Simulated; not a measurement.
# C3PtGe, a composed functional: a self-consistent calculation at fixed positions

Program: an electronic-structure code (development build), plane waves with its own PAW datasets. The cell is a known structure type with other elements put in, then strained and with its atoms displaced. It was generated, and needn't be a real material.

## Input

Lengths are in Å, energies in eV and positions fractional. Keys for the starting density, mixing and convergence are left out.

```yaml
crystal:
  lattice:
    - [2.617976, 1.504181, 2.248195]
    - [-2.647978, 1.547997, 2.253755]
    - [0.022944, -3.079552, 2.269646]
  atoms:
    - { symbol: C, position: [0.516809, 0.004958, 0.517101] }
    - { symbol: C, position: [0.509987, 0.489098, 0.007819] }
    - { symbol: C, position: [0.996894, 0.510215, 0.514922] }
    - { symbol: Pt, position: [0.020686, 0.011124, 0.011367] }
    - { symbol: Ge, position: [0.545223, 0.542637, 0.551778] }
kpoints:
  mp_grid: { grid: [5, 5, 5], shift: [0.0, 0.5, 0.0] }
magnetization:
  spin_polarized: false
scf:
  occupations: { method: methfessel_paxton, width: 0.0258 }
  lower_state_search: "off"
hamiltonian:
  pseudopotentials: { kind: paw }
  xc: { exchange: { rpw86: 0.75, slater: 0.25 }, correlation: pbe }
basis:
  ecutwfc: 420
```

## Result

- Free energy: -17515.0270 eV per cell, -3503.0054 eV per atom (its zero depends on the PAW datasets)
- Energy extrapolated to zero smearing: -17515.0269 eV per cell
- Valence electrons: 44
- k-points at the start of the run: 63
- Spin: not polarised

Electrons near each atom are the smooth valence density's integral over a sphere (radii in Å: C 1.06, Pt 1.40, Ge 1.40). The spheres may overlap, only waves up to 11 Å⁻¹ are summed, and the values aren't ionic charges.

| Atom | Electrons |
|---|---|
| C 1 | 3.68 |
| C 2 | 3.68 |
| C 3 | 3.73 |
| Pt 4 | 16.65 |
| Ge 5 | 15.13 |

Long-wave Fourier components of the smooth valence density, as its integral over the cell times exp(-iG·r), in electrons:

| h k l | d, Å | Re | Im |
|---|---|---|---|
| 0 0 1 | 3.822 | -0.17 | 2.97 |
| 0 1 0 | 3.804 | -0.37 | 1.86 |
| 1 0 0 | 3.760 | -0.40 | 1.88 |
| 1 0 1 | 2.730 | 15.1 | -7.28 |
| 0 1 1 | 2.721 | 15.2 | -6.58 |
| 1 1 0 | 2.717 | 15.3 | -6.38 |
| 0 1 -1 | 2.671 | 16.7 | 0.21 |
| 1 0 -1 | 2.633 | 16.5 | -0.38 |
| 1 -1 0 | 2.633 | 16.4 | -0.99 |
| 1 1 1 | 2.257 | 6.82 | 3.54 |
| 1 -1 1 | 2.181 | 4.10 | 1.19 |
| 1 1 -1 | 2.175 | 3.86 | 0.94 |
| 1 -1 -1 | 2.156 | 3.94 | -2.12 |
| 0 0 2 | 1.911 | 14.5 | -5.65 |

This state isn't known to be the ground state.
